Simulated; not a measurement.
# H4Yb2, r2SCAN: a self-consistent calculation at fixed positions

Program: an electronic-structure code (development build), plane waves with its own PAW datasets. The cell is strained, with displaced atoms. It was generated, and needn't be a real material.

## Input

Lengths are in Å, energies in eV and positions fractional. Keys for the starting density, mixing and convergence are left out.

```yaml
crystal:
  lattice:
    - [-2.566966, 5.312953, 2.715969]
    - [2.639565, 0.035708, 2.717151]
    - [2.650903, 2.686261, 0.024369]
  atoms:
    - { symbol: H, position: [0.130383, 0.374706, 0.24276] }
    - { symbol: H, position: [0.609429, 0.844251, 0.255515] }
    - { symbol: H, position: [0.39127, 0.121198, 0.795805] }
    - { symbol: H, position: [0.87688, 0.644572, 0.73577] }
    - { symbol: Yb, position: [0.989746, 0.9475, 0.010772] }
    - { symbol: Yb, position: [0.508605, 0.493868, 0.00413] }
kpoints:
  mp_grid: { grid: [3, 6, 6], shift: [0.0, 0.5, 0.0] }
magnetization:
  spin_polarized: false
scf:
  occupations: { method: methfessel_paxton, width: 0.2282 }
  lower_state_search: "off"
hamiltonian:
  pseudopotentials: { kind: paw }
  xc: r2scan
basis:
  ecutwfc: 500
```

## Result

- Free energy: -27679.3450 eV per cell, -4613.2242 eV per atom (its zero depends on the PAW datasets)
- Energy extrapolated to zero smearing: -27679.3919 eV per cell
- Valence electrons: 52
- k-points at the start of the run: 54
- Spin: not polarised

Electrons near each atom are the smooth valence density's integral over a sphere (radii in Å: H 0.66, Yb 1.40). The spheres may overlap, only waves up to 11 Å⁻¹ are summed, and the values aren't ionic charges.

| Atom | Electrons |
|---|---|
| H 1 | 0.68 |
| H 2 | 0.69 |
| H 3 | 0.68 |
| H 4 | 0.70 |
| Yb 5 | 22.03 |
| Yb 6 | 22.05 |

Long-wave Fourier components of the smooth valence density, as the integral over the cell of the density times exp(-iG·r), in electrons:

| h k l | d, Å | Re | Im |
|---|---|---|---|
| 1 0 0 | 6.114 | -0.17 | 2.52 |
| 0 1 0 | 3.243 | -0.94 | 5.10 |
| 1 0 1 | 3.217 | -0.29 | 1.10 |
| 0 1 1 | 3.206 | -0.39 | 4.15 |
| 1 1 1 | 3.114 | 32.2 | 4.71 |
| 0 0 1 | 3.076 | 33.6 | -1.60 |
| 1 -1 0 | 3.058 | 32.8 | -5.90 |
| 2 0 0 | 3.057 | 33.4 | 0.34 |
| 1 1 0 | 2.704 | 26.8 | 5.68 |
| 2 0 1 | 2.662 | 27.6 | -0.91 |
| 1 -1 -1 | 2.627 | 27.1 | -4.03 |
| 2 1 1 | 2.481 | -0.58 | 6.92 |
| 1 0 -1 | 2.438 | -0.14 | 2.06 |
| 2 -1 0 | 2.409 | 0.07 | -0.62 |

This state isn't known to be the ground state.
